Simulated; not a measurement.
# H6, PBE: a self-consistent calculation at fixed positions

Program: an electronic-structure code (development build), plane waves with its own PAW datasets. The cell is a known structure type with other elements put in, then strained and with its atoms displaced. It was generated, and needn't be a real material.

## Input

Lengths are in Å, energies in eV and positions fractional. Keys for the starting density, mixing and convergence are left out.

```yaml
crystal:
  lattice:
    - [4.177756, -0.059914, -0.108964]
    - [-0.059914, 3.979051, -0.067407]
    - [-0.072148, -0.044632, 2.645946]
  atoms:
    - { symbol: H, position: [0.001049, 0.990178, 0.057154] }
    - { symbol: H, position: [0.520148, 0.490994, 0.468656] }
    - { symbol: H, position: [0.369538, 0.32454, 0.990419] }
    - { symbol: H, position: [0.176618, 0.826859, 0.551265] }
    - { symbol: H, position: [0.703001, 0.703169, 0.0104] }
    - { symbol: H, position: [0.827466, 0.200692, 0.516876] }
kpoints:
  mp_grid: { grid: [4, 5, 7], shift: [0.0, 0.5, 0.0] }
magnetization:
  spin_polarized: false
scf:
  occupations: { method: fermi_dirac }
  lower_state_search: "off"
hamiltonian:
  pseudopotentials: { kind: paw }
  xc: pbe
basis:
  ecutwfc: 420
```

## Result

- Free energy: -86.3681 eV per cell, -14.3947 eV per atom (its zero depends on the PAW datasets)
- Energy extrapolated to zero smearing: -86.3448 eV per cell
- Valence electrons: 6
- k-points at the start of the run: 71
- Spin: not polarised

Electrons near each atom are the smooth valence density's integral over a sphere (radii in Å: H 0.66). The spheres may overlap, only waves up to 11 Å⁻¹ are summed, and the values aren't ionic charges.

| Atom | Electrons |
|---|---|
| H 1 | 0.45 |
| H 2 | 0.46 |
| H 3 | 0.44 |
| H 4 | 0.44 |
| H 5 | 0.43 |
| H 6 | 0.43 |

Long-wave Fourier components of the smooth valence density, as its integral over the cell times exp(-iG·r), in electrons:

| h k l | d, Å | Re | Im |
|---|---|---|---|
| 1 0 0 | 4.172 | -0.04 | 0.24 |
| 0 1 0 | 3.976 | 0.03 | 0.00 |
| 1 -1 0 | 2.923 | 1.46 | -0.37 |
| 1 1 0 | 2.835 | 1.52 | 0.13 |
| 0 0 1 | 2.642 | 0.00 | -0.11 |
| 1 0 -1 | 2.289 | -0.12 | 0.01 |
| 0 1 -1 | 2.237 | 0.17 | 0.12 |
| 1 0 1 | 2.179 | 0.12 | 0.05 |
| 0 1 1 | 2.166 | 0.10 | 0.15 |
| 2 0 0 | 2.086 | 0.00 | 0.08 |
| 1 1 -1 | 1.995 | -0.96 | 0.29 |
| 0 2 0 | 1.988 | -0.20 | 0.29 |
| 1 -1 -1 | 1.972 | 0.91 | 0.25 |
| 1 -1 1 | 1.948 | 0.97 | -0.28 |

This state isn't known to be the ground state.
